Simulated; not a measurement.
# VCl4, r2SCAN: a self-consistent calculation at fixed positions

Program: an electronic-structure code (development build), plane waves with its own PAW datasets. The system is an isolated atom, molecule or cluster in a periodic box.

## Input

Lengths are in Å, energies in eV and positions fractional. Keys for the starting density, mixing and convergence are left out.

```yaml
crystal:
  lattice:
    - [13.134941, 0.0, 0.0]
    - [0.0, 13.345019, 0.0]
    - [0.0, 0.0, 13.33707]
  atoms:
    - { symbol: V, position: [0.501568232, 0.49495712, 0.479437613] }
    - { symbol: Cl, position: [0.580830044, 0.544834207, 0.626712537] }
    - { symbol: Cl, position: [0.417855792, 0.626934879, 0.401140684] }
    - { symbol: Cl, position: [0.379031838, 0.373065121, 0.52206042] }
    - { symbol: Cl, position: [0.620968162, 0.421377515, 0.373287463] }
kpoints:
  mp_grid: { grid: [1, 1, 1], shift: [0.0, 0.0, 0.0] }
magnetization:
  spin_polarized: false
scf:
  occupations: { method: gaussian, width: 0.0508 }
  lower_state_search: "off"
hamiltonian:
  pseudopotentials: { kind: paw }
  xc: r2scan
total_charge: -1
basis:
  ecutwfc: 500
```

## Result

- Free energy: -7260.5232 eV per cell, -1452.1046 eV per atom (its zero depends on the PAW datasets)
- Energy extrapolated to zero smearing: -7260.4945 eV per cell
- Valence electrons: 42
- k-points at the start of the run: 1
- Spin: not polarised

Electrons near each atom are the smooth valence density's integral over a sphere (radii in Å: V 1.40, Cl 1.28). The spheres may overlap, only waves up to 11 Å⁻¹ are summed, and the values aren't ionic charges.

| Atom | Electrons |
|---|---|
| V 1 | 11.95 |
| Cl 2 | 6.21 |
| Cl 3 | 6.21 |
| Cl 4 | 6.20 |
| Cl 5 | 6.20 |

Long-wave Fourier components of the smooth valence density, as its integral over the cell times exp(-iG·r), in electrons:

| h k l | d, Å | Re | Im |
|---|---|---|---|
| 0 1 0 | 13.345 | -35.1 | -1.78 |
| 0 0 1 | 13.337 | -34.8 | -4.71 |
| 1 0 0 | 13.135 | -34.7 | 0.06 |
| 0 1 1 | 9.434 | 28.9 | 5.42 |
| 0 1 -1 | 9.434 | 29.3 | -1.07 |
| 1 1 0 | 9.361 | 29.8 | -1.43 |
| 1 -1 0 | 9.361 | 29.1 | -2.15 |
| 1 0 1 | 9.358 | 28.7 | 5.23 |
| 1 0 -1 | 9.358 | 29.3 | -1.90 |
| 1 1 1 | 7.662 | -24.1 | -7.15 |
| 1 1 -1 | 7.662 | -24.4 | 5.53 |
| 1 -1 1 | 7.662 | -24.9 | 2.48 |
| 1 -1 -1 | 7.662 | -25.4 | -0.59 |
| 0 2 0 | 6.673 | 19.7 | 2.62 |

This state isn't known to be the ground state.
